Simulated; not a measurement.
# Sr2S2O6, PBE: a self-consistent calculation at fixed positions

Program: an electronic-structure code (development build), plane waves with its own PAW datasets. The cell is a known structure type with other elements put in, then strained and with its atoms displaced. It was generated, and needn't be a real material.

## Input

Lengths are in Å, energies in eV and positions fractional. Keys for the starting density, mixing and convergence are left out.

```yaml
crystal:
  lattice:
    - [6.208415, 0.120691, 0.117298]
    - [0.100571, 5.324172, 0.094032]
    - [-1.184316, 0.048508, 4.227369]
  atoms:
    - { symbol: Sr, position: [0.671899, 0.253941, 0.320251] }
    - { symbol: Sr, position: [0.286039, 0.749433, 0.635472] }
    - { symbol: S, position: [0.127972, 0.255868, 0.031512] }
    - { symbol: S, position: [0.852623, 0.746727, 0.948558] }
    - { symbol: O, position: [0.094322, 0.268501, 0.666071] }
    - { symbol: O, position: [0.872553, 0.716462, 0.324886] }
    - { symbol: O, position: [0.349234, 0.493607, 0.214847] }
    - { symbol: O, position: [0.692657, 0.98679, 0.811097] }
    - { symbol: O, position: [0.671613, 0.512873, 0.835218] }
    - { symbol: O, position: [0.305204, 0.009126, 0.162014] }
kpoints:
  mp_grid: { grid: [3, 4, 4], shift: [0.5, 0.5, 0.0] }
magnetization:
  spin_polarized: false
scf:
  occupations: { method: gaussian, width: 0.0427 }
  lower_state_search: "off"
hamiltonian:
  pseudopotentials: { kind: paw }
  xc: pbe
basis:
  ecutwfc: 420
```

## Result

- Free energy: -12301.4666 eV per cell, -1230.1467 eV per atom (its zero depends on the PAW datasets)
- Energy extrapolated to zero smearing: -12301.4666 eV per cell
- Valence electrons: 68
- k-points at the start of the run: 24
- Spin: not polarised

Electrons near each atom are the smooth valence density's integral over a sphere (radii in Å: Sr 1.40, S 1.32, O 0.95). The spheres may overlap, only waves up to 11 Å⁻¹ are summed, and the values aren't ionic charges.

| Atom | Electrons |
|---|---|
| Sr 1 | 8.13 |
| Sr 2 | 8.06 |
| S 3 | 6.52 |
| S 4 | 6.93 |
| O 5 | 5.78 |
| O 6 | 5.74 |
| O 7 | 5.61 |
| O 8 | 5.80 |
| O 9 | 5.72 |
| O 10 | 5.72 |

Long-wave Fourier components of the smooth valence density, as its integral over the cell times exp(-iG·r), in electrons:

| h k l | d, Å | Re | Im |
|---|---|---|---|
| 1 0 0 | 6.005 | -0.75 | 0.94 |
| 0 1 0 | 5.319 | -2.40 | 0.33 |
| 0 0 1 | 4.247 | 3.59 | -0.99 |
| 1 1 0 | 4.076 | -0.67 | -0.49 |
| 1 0 -1 | 3.972 | 2.01 | -0.70 |
| 1 -1 0 | 3.894 | 1.91 | -1.27 |
| 0 1 1 | 3.375 | -1.74 | 0.61 |
| 0 1 -1 | 3.266 | 4.35 | -2.28 |
| 1 -1 -1 | 3.184 | 17.2 | -0.98 |
| 1 1 -1 | 3.181 | -12.9 | -0.94 |
| 1 0 1 | 3.116 | -4.84 | 4.20 |
| 2 0 0 | 3.003 | -16.6 | -1.14 |
| 2 0 -1 | 2.809 | -15.4 | -0.07 |
| 1 1 1 | 2.748 | 2.16 | -2.43 |

This state isn't known to be the ground state.
